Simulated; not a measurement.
# KCeS2, HSE06: a self-consistent calculation at fixed positions

Program: an electronic-structure code (development build), plane waves with its own PAW datasets. The cell is a known structure type with other elements put in, at an estimated volume. It was generated, and needn't be a real material.

## Input

Lengths are in Å, energies in eV and positions fractional. Keys for the starting density, mixing and convergence are left out.

```yaml
crystal:
  lattice:
    - [2.018386, 3.495945, 0.0]
    - [-2.018386, 3.495945, 0.0]
    - [-2.018386, 1.165312, 7.30621]
  atoms:
    - { symbol: K, position: [0.0, 0.0, 0.0] }
    - { symbol: Ce, position: [0.5, 0.0, 0.5], spin: 1.0 }
    - { symbol: S, position: [0.2345, 0.531, 0.7035] }
    - { symbol: S, position: [0.7655, 0.469, 0.2965] }
kpoints:
  mp_grid: { grid: [5, 5, 3], shift: [0, 0, 0] }
magnetization:
  spin_polarized: true
scf:
  occupations: { method: fermi_dirac }
hamiltonian:
  pseudopotentials: { kind: paw }
  xc: hse06
basis:
  ecutwfc: 420
```

## Result

- Free energy: -9930.8037 eV per cell, -2482.7009 eV per atom (its zero depends on the PAW datasets)
- Energy extrapolated to zero smearing: -9930.8037 eV per cell
- Valence electrons: 33
- k-points at the start of the run: 24
- Spin: collinear
- Total spin moment of the cell: about 1.0 μB

Electrons near each atom are the smooth valence density's integral over a sphere (radii in Å: K 1.40, Ce 1.40, S 1.32). The spheres may overlap, only waves up to 11 Å⁻¹ are summed, and the values aren't ionic charges. The spin moments are the program's own, from other spheres that don't overlap.

| Atom | Electrons | Spin moment, μB |
|---|---|---|
| K 1 | 7.86 | 0.00 |
| Ce 2 | 9.36 | 0.97 |
| S 3 | 5.48 | -0.01 |
| S 4 | 5.48 | -0.01 |

Long-wave Fourier components of the smooth valence density, as its integral over the cell times exp(-iG·r), in electrons:

| h k l | d, Å | Re | Im |
|---|---|---|---|
| 0 0 1 | 7.306 | -5.12 | 0.00 |
| 0 0 2 | 3.653 | 5.93 | 0.00 |
| 0 1 1 | 3.452 | 0.73 | 0.00 |
| 1 0 0 | 3.452 | 0.73 | 0.00 |
| 1 1 0 | 3.452 | 0.73 | 0.00 |
| 0 1 0 | 3.331 | 4.64 | 0.00 |
| 1 1 1 | 3.331 | 4.64 | 0.00 |
| 1 0 -1 | 3.331 | 4.64 | 0.00 |
| 0 1 2 | 2.947 | 14.3 | 0.00 |
| 1 0 1 | 2.947 | 14.3 | 0.00 |
| 1 1 -1 | 2.947 | 14.3 | 0.00 |
| 0 1 -1 | 2.733 | 2.84 | 0.00 |
| 1 0 -2 | 2.733 | 2.84 | 0.00 |
| 1 1 2 | 2.733 | 2.84 | 0.00 |

This state isn't known to be the ground state. A hybrid can settle in a wrong state on a partly filled d or f shell, so these values are doubtful.
